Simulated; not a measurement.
# Sc2Cr2O8, a composed functional +U: a self-consistent calculation at fixed positions

Program: an electronic-structure code (development build), plane waves with its own PAW datasets. The cell is a known structure type with other elements put in, at an estimated volume. It was generated, and needn't be a real material.

## Input

Lengths are in Å, energies in eV and positions fractional. Keys for the starting density, mixing and convergence are left out.

```yaml
crystal:
  lattice:
    - [2.805654, 4.271005, 0.0]
    - [2.805654, -4.271005, 0.0]
    - [0.0, 0.0, -6.274825]
  atoms:
    - { symbol: Sc, position: [0.0, 0.0, 0.0] }
    - { symbol: Sc, position: [0.0, 0.0, 0.5] }
    - { symbol: Cr, position: [0.355, 0.645, 0.75] }
    - { symbol: Cr, position: [0.645, 0.355, 0.25] }
    - { symbol: O, position: [0.24, 0.76, 0.97] }
    - { symbol: O, position: [0.76, 0.24, 0.47] }
    - { symbol: O, position: [0.76, 0.24, 0.03] }
    - { symbol: O, position: [0.24, 0.76, 0.53] }
    - { symbol: O, position: [0.24, 0.28, 0.75] }
    - { symbol: O, position: [0.76, 0.72, 0.25] }
    - { symbol: O, position: [0.28, 0.24, 0.25] }
    - { symbol: O, position: [0.72, 0.76, 0.75] }
kpoints:
  mp_grid: { grid: [4, 4, 3], shift: [0.0, 0.0, 0.0] }
magnetization:
  spin_polarized: false
scf:
  occupations: { method: fermi_dirac }
  lower_state_search: "off"
hamiltonian:
  pseudopotentials: { kind: paw }
  xc: { exchange: r2scan, correlation: pbesol }
  hubbard:
    projectors: all-electron-ortho-atomic
    sites: [{ species: Sc, l: d, u_eff: 6.82 }]
basis:
  ecutwfc: 500
```

## Result

- Free energy: -15623.8153 eV per cell, -1301.9846 eV per atom (its zero depends on the PAW datasets)
- Energy extrapolated to zero smearing: -15623.6284 eV per cell
- Valence electrons: 98
- k-points at the start of the run: 14
- Spin: not polarised

Electrons near each atom are the smooth valence density's integral over a sphere (radii in Å: Sc 1.40, Cr 1.40, O 0.95). The spheres may overlap, only waves up to 11 Å⁻¹ are summed, and the values aren't ionic charges.

| Atom | Electrons |
|---|---|
| Sc 1 | 9.73 |
| Sc 2 | 9.73 |
| Cr 3 | 15.93 |
| Cr 4 | 15.93 |
| O 5 | 5.77 |
| O 6 | 5.77 |
| O 7 | 5.77 |
| O 8 | 5.77 |
| O 9 | 5.84 |
| O 10 | 5.84 |
| O 11 | 5.84 |
| O 12 | 5.84 |

Eigenvalues of the Hubbard occupation matrices (for one spin):

- Sc 1 3d: 0.05 0.07 0.07 0.16 0.18
- Sc 2 3d: 0.05 0.07 0.07 0.16 0.18

Long-wave Fourier components of the smooth valence density, as its integral over the cell times exp(-iG·r), in electrons:

| h k l | d, Å | Re | Im |
|---|---|---|---|
| 0 1 0 | 4.690 | 2.32 | 0.00 |
| 1 0 0 | 4.690 | 2.32 | 0.00 |
| 1 -1 0 | 4.271 | 9.42 | 0.00 |
| 0 1 1 | 3.757 | -20.2 | 0.00 |
| 0 1 -1 | 3.757 | 20.2 | 0.00 |
| 1 0 1 | 3.757 | 20.2 | 0.00 |
| 1 0 -1 | 3.757 | -20.2 | 0.00 |
| 1 -1 1 | 3.531 | -23.8 | 0.00 |
| 1 -1 -1 | 3.531 | 23.8 | 0.00 |
| 0 0 2 | 3.137 | -7.55 | 0.00 |
| 1 1 0 | 2.806 | 29.1 | 0.00 |
| 0 1 2 | 2.608 | 23.1 | 0.00 |
| 0 1 -2 | 2.608 | 23.1 | 0.00 |
| 1 0 2 | 2.608 | 23.1 | 0.00 |

This state isn't known to be the ground state.
